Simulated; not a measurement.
# Be4Ag2, PBE with spin-orbit coupling: a self-consistent calculation at fixed positions

Program: an electronic-structure code (development build), plane waves with its own PAW datasets. The cell is a crystal's, with a point defect. It was generated, and needn't be a real material.

## Input

Lengths are in Å, energies in eV and positions fractional. Keys for the starting density, mixing and convergence are left out.

```yaml
crystal:
  lattice:
    - [0.006486, 3.21015, 3.23974]
    - [3.401916, -0.068606, 3.314832]
    - [3.232432, 3.115758, 0.100877]
  atoms:
    - { symbol: Be, position: [0.000837, 0.029135, 0.971317] }
    - { symbol: Ag, position: [0.225033, 0.265016, 0.258119] }
    - { symbol: Be, position: [0.586342, 0.640333, 0.616243] }
    - { symbol: Be, position: [0.135724, 0.644062, 0.637104] }
    - { symbol: Be, position: [0.598692, 0.630988, 0.123919] }
    - { symbol: Ag, position: [0.610818, 0.158777, 0.587291] }
kpoints:
  mp_grid: { grid: [5, 5, 5], shift: [0.0, 0.0, 0.5] }
magnetization:
  noncollinear: true
  spin_orbit: true
scf:
  occupations: { method: methfessel_paxton, width: 0.0372 }
hamiltonian:
  pseudopotentials: { kind: paw_fr }
  xc: pbe
basis:
  ecutwfc: 420
```

## Result

- Free energy: -15554.9224 eV per cell, -2592.4871 eV per atom (its zero depends on the PAW datasets)
- Energy extrapolated to zero smearing: -15554.9224 eV per cell
- Valence electrons: 46
- k-points at the start of the run: 63
- Spin: spinor wavefunctions, with every site's spin moment under 0.01 μB

Electrons near each atom are the smooth valence density's integral over a sphere (radii in Å: Be 1.31, Ag 1.40). The spheres may overlap, only waves up to 11 Å⁻¹ are summed, and the values aren't ionic charges.

| Atom | Electrons |
|---|---|
| Be 1 | 1.61 |
| Ag 2 | 18.33 |
| Be 3 | 2.15 |
| Be 4 | 2.17 |
| Be 5 | 2.28 |
| Ag 6 | 18.65 |

Long-wave Fourier components of the smooth valence density, as its integral over the cell times exp(-iG·r), in electrons:

| h k l | d, Å | Re | Im |
|---|---|---|---|
| 0 1 0 | 3.864 | 5.53 | -24.8 |
| 1 1 1 | 3.759 | -9.19 | 2.71 |
| 1 0 0 | 3.751 | -8.94 | -4.71 |
| 0 0 1 | 3.608 | -12.6 | -5.98 |
| 0 1 1 | 3.307 | -13.1 | 14.7 |
| 1 1 0 | 3.223 | -10.6 | 11.4 |
| 1 0 1 | 3.194 | -8.04 | -13.0 |
| 1 2 1 | 2.373 | 0.48 | 0.01 |
| 1 -1 0 | 2.358 | 0.58 | -0.32 |
| 2 1 1 | 2.280 | 19.3 | 3.64 |
| 0 1 -1 | 2.257 | 1.32 | 3.68 |
| 1 0 -1 | 2.248 | 18.9 | 0.57 |
| 1 1 2 | 2.242 | 18.6 | 2.81 |
| 0 2 1 | 2.041 | 9.11 | 13.1 |

This state isn't known to be the ground state.
